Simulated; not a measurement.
# Sm2Pd3Hg3, PBE: a self-consistent calculation at fixed positions

Program: an electronic-structure code (development build), plane waves with its own PAW datasets. The cell is a crystal's, with a point defect. It was generated, and needn't be a real material.

## Input

Lengths are in Å, energies in eV and positions fractional. Keys for the starting density, mixing and convergence are left out.

```yaml
crystal:
  lattice:
    - [3.873203, 6.725021, 0.028148]
    - [-3.885007, 6.731835, 0.038332]
    - [-0.005092, 0.019189, 3.905313]
  atoms:
    - { symbol: Sm, position: [0.64125, 0.382878, 0.461186] }
    - { symbol: Sm, position: [0.003546, 0.593031, 0.422271] }
    - { symbol: Pd, position: [0.015756, 0.012727, 0.485711] }
    - { symbol: Pd, position: [0.363222, 0.34454, 0.067884] }
    - { symbol: Pd, position: [0.642546, 0.63968, 0.017641] }
    - { symbol: Hg, position: [0.228573, 0.740423, 0.004645] }
    - { symbol: Hg, position: [0.728329, 0.033436, 0.997625] }
    - { symbol: Hg, position: [0.989494, 0.301174, 0.030438] }
kpoints:
  mp_grid: { grid: [3, 3, 5], shift: [0.0, 0.0, 0.5] }
magnetization:
  spin_polarized: false
scf:
  occupations: { method: fermi_dirac }
  lower_state_search: "off"
hamiltonian:
  pseudopotentials: { kind: paw }
  xc: pbe
basis:
  ecutwfc: 420
```

## Result

- Free energy: -78840.6026 eV per cell, -9855.0753 eV per atom (its zero depends on the PAW datasets)
- Energy extrapolated to zero smearing: -78839.7389 eV per cell
- Valence electrons: 146
- k-points at the start of the run: 23
- Spin: not polarised

Electrons near each atom are the smooth valence density's integral over a sphere (radii in Å: Sm 1.40, Pd 1.40, Hg 1.40). The spheres may overlap, only waves up to 11 Å⁻¹ are summed, and the values aren't ionic charges.

| Atom | Electrons |
|---|---|
| Sm 1 | 13.84 |
| Sm 2 | 13.73 |
| Pd 3 | 17.25 |
| Pd 4 | 17.28 |
| Pd 5 | 17.28 |
| Hg 6 | 18.67 |
| Hg 7 | 18.62 |
| Hg 8 | 18.74 |

Long-wave Fourier components of the smooth valence density, as its integral over the cell times exp(-iG·r), in electrons:

| h k l | d, Å | Re | Im |
|---|---|---|---|
| 1 1 0 | 6.728 | 25.3 | 6.58 |
| 0 1 0 | 6.726 | -14.1 | -6.86 |
| 1 0 0 | 6.716 | 18.3 | 10.3 |
| 0 0 1 | 3.905 | 37.2 | -19.3 |
| 1 2 0 | 3.886 | 21.4 | 19.6 |
| 2 1 0 | 3.880 | 11.1 | -17.5 |
| 1 -1 0 | 3.879 | 5.99 | 8.11 |
| 1 1 1 | 3.392 | -6.18 | 3.15 |
| 0 1 1 | 3.388 | -9.49 | 10.1 |
| 1 0 1 | 3.380 | -19.0 | -6.37 |
| 1 0 -1 | 3.372 | -15.5 | -1.23 |
| 0 1 -1 | 3.367 | -0.55 | -8.48 |
| 2 2 0 | 3.364 | -11.0 | -3.66 |
| 1 1 -1 | 3.363 | -12.3 | -1.25 |

This state isn't known to be the ground state.
